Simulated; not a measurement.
# Pb2Cr2O8, r2SCAN +U: a self-consistent calculation at fixed positions

Program: an electronic-structure code (development build), plane waves with its own PAW datasets. The cell is a known structure type with other elements put in, then strained and with its atoms displaced. It was generated, and needn't be a real material.

## Input

Lengths are in Å, energies in eV and positions fractional. Keys for the starting density, mixing and convergence are left out.

```yaml
crystal:
  lattice:
    - [-0.048299, 5.312436, -0.038182]
    - [5.19486, -0.048299, 0.043034]
    - [2.525341, 2.674603, -5.845759]
  atoms:
    - { symbol: Pb, position: [0.638345, 0.876932, 0.258504] }
    - { symbol: Pb, position: [0.372934, 0.105797, 0.766452] }
    - { symbol: Cr, position: [0.883503, 0.608137, 0.753546], spin: 3.0 }
    - { symbol: Cr, position: [0.118914, 0.396552, 0.244948], spin: 3.0 }
    - { symbol: O, position: [0.664155, 0.314082, 0.904675] }
    - { symbol: O, position: [0.814791, 0.433505, 0.404985] }
    - { symbol: O, position: [0.928655, 0.774608, 0.908754] }
    - { symbol: O, position: [0.28035, 0.173142, 0.410173] }
    - { symbol: O, position: [0.351814, 0.698433, 0.096392] }
    - { symbol: O, position: [0.193448, 0.56718, 0.588912] }
    - { symbol: O, position: [0.057177, 0.218156, 0.088761] }
    - { symbol: O, position: [0.723186, 0.844496, 0.578171] }
kpoints:
  mp_grid: { grid: [4, 4, 3], shift: [0.5, 0.0, 0.0] }
magnetization:
  spin_polarized: true
scf:
  occupations: { method: fermi_dirac }
hamiltonian:
  pseudopotentials: { kind: paw }
  xc: r2scan
  hubbard:
    sites: [{ species: Cr, l: d, u_eff: 3.58 }]
    projectors: all-electron-ortho-atomic
basis:
  ecutwfc: 500
```

## Result

- Free energy: -35145.7643 eV per cell, -2928.8137 eV per atom (its zero depends on the PAW datasets)
- Energy extrapolated to zero smearing: -35145.7623 eV per cell
- Valence electrons: 104
- k-points at the start of the run: 24
- Spin: collinear, with every site's spin moment under 0.01 μB

Electrons near each atom are the smooth valence density's integral over a sphere (radii in Å: Pb 1.40, Cr 1.40, O 0.95). The spheres may overlap, only waves up to 11 Å⁻¹ are summed, and the values aren't ionic charges.

| Atom | Electrons |
|---|---|
| Pb 1 | 11.81 |
| Pb 2 | 11.78 |
| Cr 3 | 16.01 |
| Cr 4 | 15.79 |
| O 5 | 5.74 |
| O 6 | 5.73 |
| O 7 | 5.70 |
| O 8 | 5.58 |
| O 9 | 5.70 |
| O 10 | 5.69 |
| O 11 | 5.66 |
| O 12 | 5.60 |

Long-wave Fourier components of the smooth valence density, as its integral over the cell times exp(-iG·r), in electrons:

| h k l | d, Å | Re | Im |
|---|---|---|---|
| 0 0 1 | 5.847 | 0.80 | -0.55 |
| 1 0 1 | 4.862 | -5.44 | -0.92 |
| 1 0 0 | 4.810 | 8.86 | 1.01 |
| 0 1 0 | 4.776 | -8.49 | 1.03 |
| 0 1 1 | 4.718 | -5.68 | -0.18 |
| 1 -1 0 | 3.748 | -3.60 | 0.75 |
| 1 1 1 | 3.680 | 2.72 | -1.46 |
| 1 -1 1 | 3.187 | 35.3 | -2.91 |
| 1 0 2 | 3.164 | -11.6 | -1.21 |
| 0 1 -1 | 3.142 | 8.86 | -1.35 |
| 1 -1 -1 | 3.124 | -36.4 | -0.22 |
| 1 0 -1 | 3.121 | 8.83 | -0.28 |
| 1 1 0 | 3.117 | -35.3 | -0.28 |
| 1 1 2 | 3.112 | 33.3 | -3.12 |

This state isn't known to be the ground state.
